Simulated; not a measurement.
# Sb2Na2Ti2O, r2SCAN +U: a self-consistent calculation at fixed positions

Program: an electronic-structure code (development build), plane waves with its own PAW datasets. The cell is strained, with displaced atoms. It was generated, and needn't be a real material.

## Input

Lengths are in Å, energies in eV and positions fractional. Keys for the starting density, mixing and convergence are left out.

```yaml
crystal:
  lattice:
    - [0.060469, 4.226811, -0.026565]
    - [4.067309, 0.060469, -0.014627]
    - [2.093051, 2.196603, -8.166225]
  atoms:
    - { symbol: Sb, position: [0.128219, 0.105605, 0.740935] }
    - { symbol: Sb, position: [0.862779, 0.918635, 0.225844] }
    - { symbol: Na, position: [0.329732, 0.300612, 0.353769] }
    - { symbol: Na, position: [0.631946, 0.691677, 0.621579] }
    - { symbol: Ti, position: [0.500502, 0.014224, 0.984821] }
    - { symbol: Ti, position: [0.992617, 0.518533, 0.982186] }
    - { symbol: O, position: [0.44447, 0.458974, 0.031801] }
kpoints:
  mp_grid: { grid: [5, 5, 3], shift: [0.5, 0.0, 0.5] }
magnetization:
  spin_polarized: true
scf:
  occupations: { method: fermi_dirac, width: 0.035 }
hamiltonian:
  pseudopotentials: { kind: paw }
  xc: r2scan
  hubbard: { projectors: atomic, sites: [{ species: Ti, l: d, u_eff: 5.53 }] }
basis:
  ecutwfc: 500
```

## Result

- Free energy: -21548.0068 eV per cell, -3078.2867 eV per atom (its zero depends on the PAW datasets)
- Energy extrapolated to zero smearing: -21548.0043 eV per cell
- Valence electrons: 78
- k-points at the start of the run: 38
- Spin: collinear
- Total spin moment of the cell: about 2.4 μB

Electrons near each atom are the smooth valence density's integral over a sphere (radii in Å: Sb 1.40, Na 1.40, Ti 1.40, O 0.95). The spheres may overlap, only waves up to 11 Å⁻¹ are summed, and the values aren't ionic charges. The spin moments are the program's own, from other spheres that don't overlap.

| Atom | Electrons | Spin moment, μB |
|---|---|---|
| Sb 1 | 13.37 | -0.16 |
| Sb 2 | 13.34 | -0.19 |
| Na 3 | 8.32 | -0.01 |
| Na 4 | 8.33 | -0.02 |
| Ti 5 | 11.07 | 0.93 |
| Ti 6 | 11.03 | 1.09 |
| O 7 | 5.81 | -0.10 |

Long-wave Fourier components of the smooth valence density, as its integral over the cell times exp(-iG·r), in electrons:

| h k l | d, Å | Re | Im |
|---|---|---|---|
| 0 0 1 | 8.145 | 17.6 | 0.36 |
| 1 0 1 | 4.103 | 8.76 | 1.49 |
| 1 0 0 | 4.077 | 1.55 | -1.98 |
| 0 0 2 | 4.072 | -1.19 | -3.22 |
| 0 1 1 | 3.951 | 0.85 | -0.52 |
| 0 1 0 | 3.938 | 8.26 | -2.60 |
| 1 0 2 | 3.355 | -4.58 | 1.50 |
| 1 0 -1 | 3.314 | -3.93 | -0.66 |
| 0 1 2 | 3.265 | -6.26 | 1.08 |
| 0 1 -1 | 3.244 | -1.05 | -0.73 |
| 1 1 1 | 2.973 | 20.1 | 5.38 |
| 1 -1 0 | 2.888 | 19.5 | 1.60 |
| 1 1 2 | 2.806 | -19.7 | -3.85 |
| 1 1 0 | 2.781 | -14.9 | 2.45 |

This state isn't known to be the ground state.
